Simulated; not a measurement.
# CoO3Dy2, PBE: a self-consistent calculation at fixed positions

Program: an electronic-structure code (development build), plane waves with its own PAW datasets. The cell is a known structure type with other elements put in, at an estimated volume. It was generated, and needn't be a real material.

## Input

Lengths are in Å, energies in eV and positions fractional. Keys for the starting density, mixing and convergence are left out.

```yaml
crystal:
  lattice:
    - [2.45622509, 2.31613548, 0.0]
    - [2.45622509, -2.31613548, 0.0]
    - [1.56032007, 0.0, -10.90878262]
  atoms:
    - { symbol: Co, position: [0.702, 0.702, 0.495] }
    - { symbol: O, position: [0.183, 0.183, 0.503] }
    - { symbol: O, position: [0.837, 0.837, 0.323] }
    - { symbol: Dy, position: [0.312, 0.312, 0.273] }
    - { symbol: Dy, position: [0.182, 0.182, 0.719] }
    - { symbol: O, position: [0.718, 0.718, 0.662] }
kpoints:
  mp_grid: { grid: [5, 5, 2], shift: [0.5, 0.5, 0.5] }
magnetization:
  spin_polarized: true
scf:
  occupations: { method: gaussian, width: 0.0206 }
hamiltonian:
  pseudopotentials: { kind: paw }
  xc: pbe
basis:
  ecutwfc: 420
```

## Result

- Free energy: -28042.2776 eV per cell, -4673.7129 eV per atom (its zero depends on the PAW datasets)
- Energy extrapolated to zero smearing: -28042.2763 eV per cell
- Valence electrons: 75
- k-points at the start of the run: 25 (the crystal's symmetry wasn't imposed)
- Spin: collinear
- Total spin moment of the cell: about 11.6 μB

Electrons near each atom are the smooth valence density's integral over a sphere (radii in Å: Co 1.39, O 0.95, Dy 1.40). The spheres may overlap, only waves up to 11 Å⁻¹ are summed, and the values aren't ionic charges. The spin moments are the program's own, from other spheres that don't overlap.

| Atom | Electrons | Spin moment, μB |
|---|---|---|
| Co 1 | 16.66 | 2.11 |
| O 2 | 5.55 | 0.22 |
| O 3 | 5.69 | 0.04 |
| Dy 4 | 17.85 | 4.42 |
| Dy 5 | 17.84 | 4.45 |
| O 6 | 5.69 | 0.05 |

Long-wave Fourier components of the smooth valence density, as its integral over the cell times exp(-iG·r), in electrons:

| h k l | d, Å | Re | Im |
|---|---|---|---|
| 0 0 1 | 10.909 | -34.6 | -0.83 |
| 0 0 2 | 5.454 | -16.6 | -1.40 |
| 0 0 3 | 3.636 | 5.43 | 1.48 |
| 0 1 0 | 3.354 | 0.08 | -7.91 |
| 1 0 0 | 3.354 | 0.07 | -7.93 |
| 0 1 1 | 3.298 | 0.83 | -0.54 |
| 1 0 1 | 3.298 | 0.83 | -0.52 |
| 0 1 -1 | 3.122 | 1.13 | -15.3 |
| 1 0 -1 | 3.122 | 1.12 | -15.3 |
| 0 1 2 | 2.990 | -4.16 | 24.2 |
| 1 0 2 | 2.990 | -4.16 | 24.2 |
| 0 1 -2 | 2.740 | -2.02 | 24.9 |
| 1 0 -2 | 2.740 | -2.03 | 24.9 |
| 0 0 4 | 2.727 | 31.0 | 2.37 |

This state isn't known to be the ground state. An open f shell has many self-consistent states, and a run often ends in a higher one.
